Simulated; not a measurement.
# PtSe2, a composed functional: a self-consistent calculation at fixed positions

Program: an electronic-structure code (development build), plane waves with its own PAW datasets. The cell is a known structure type with other elements put in, at an estimated volume. It was generated, and needn't be a real material.

## Input

Lengths are in Å, energies in eV and positions fractional. Keys for the starting density, mixing and convergence are left out.

```yaml
crystal:
  lattice:
    - [1.865823, 3.231699, 0.0]
    - [-1.865823, 3.231699, 0.0]
    - [0.0, 0.0, 5.295204]
  atoms:
    - { symbol: Pt, position: [0.0, 0.0, 0.0] }
    - { symbol: Se, position: [0.3333, 0.3334, 0.25] }
    - { symbol: Se, position: [0.6667, 0.6666, 0.75] }
kpoints:
  mp_grid: { grid: [6, 6, 4], shift: [0.0, 0.0, 0.0] }
magnetization:
  spin_polarized: false
scf:
  occupations: { method: fermi_dirac }
  lower_state_search: "off"
hamiltonian:
  pseudopotentials: { kind: paw }
  xc: { exchange: r2scan, correlation: pbesol }
basis:
  ecutwfc: 500
```

## Result

- Free energy: -23519.7975 eV per cell, -7839.9325 eV per atom (its zero depends on the PAW datasets)
- Energy extrapolated to zero smearing: -23519.7929 eV per cell
- Valence electrons: 50
- k-points at the start of the run: 47
- Spin: not polarised

Electrons near each atom are the smooth valence density's integral over a sphere (radii in Å: Pt 1.40, Se 1.40). The spheres may overlap, only waves up to 11 Å⁻¹ are summed, and the values aren't ionic charges.

| Atom | Electrons |
|---|---|
| Pt 1 | 17.08 |
| Se 2 | 15.10 |
| Se 3 | 15.10 |

Long-wave Fourier components of the smooth valence density, as its integral over the cell times exp(-iG·r), in electrons:

| h k l | d, Å | Re | Im |
|---|---|---|---|
| 0 0 1 | 5.295 | 15.0 | 0.00 |
| 0 1 0 | 3.232 | 0.18 | 0.00 |
| 1 0 0 | 3.232 | 0.20 | 0.00 |
| 1 1 0 | 3.232 | 0.20 | 0.00 |
| 0 1 1 | 2.759 | -7.81 | 0.00 |
| 0 1 -1 | 2.759 | 27.7 | 0.00 |
| 1 0 1 | 2.759 | -7.82 | 0.00 |
| 1 0 -1 | 2.759 | 27.7 | 0.00 |
| 1 1 1 | 2.759 | 27.7 | 0.00 |
| 1 1 -1 | 2.759 | -7.82 | 0.00 |
| 0 0 2 | 2.648 | -10.3 | 0.00 |
| 0 1 2 | 2.048 | 14.6 | 0.00 |
| 0 1 -2 | 2.048 | 14.5 | 0.00 |
| 1 0 2 | 2.048 | 14.6 | 0.00 |

This state isn't known to be the ground state.
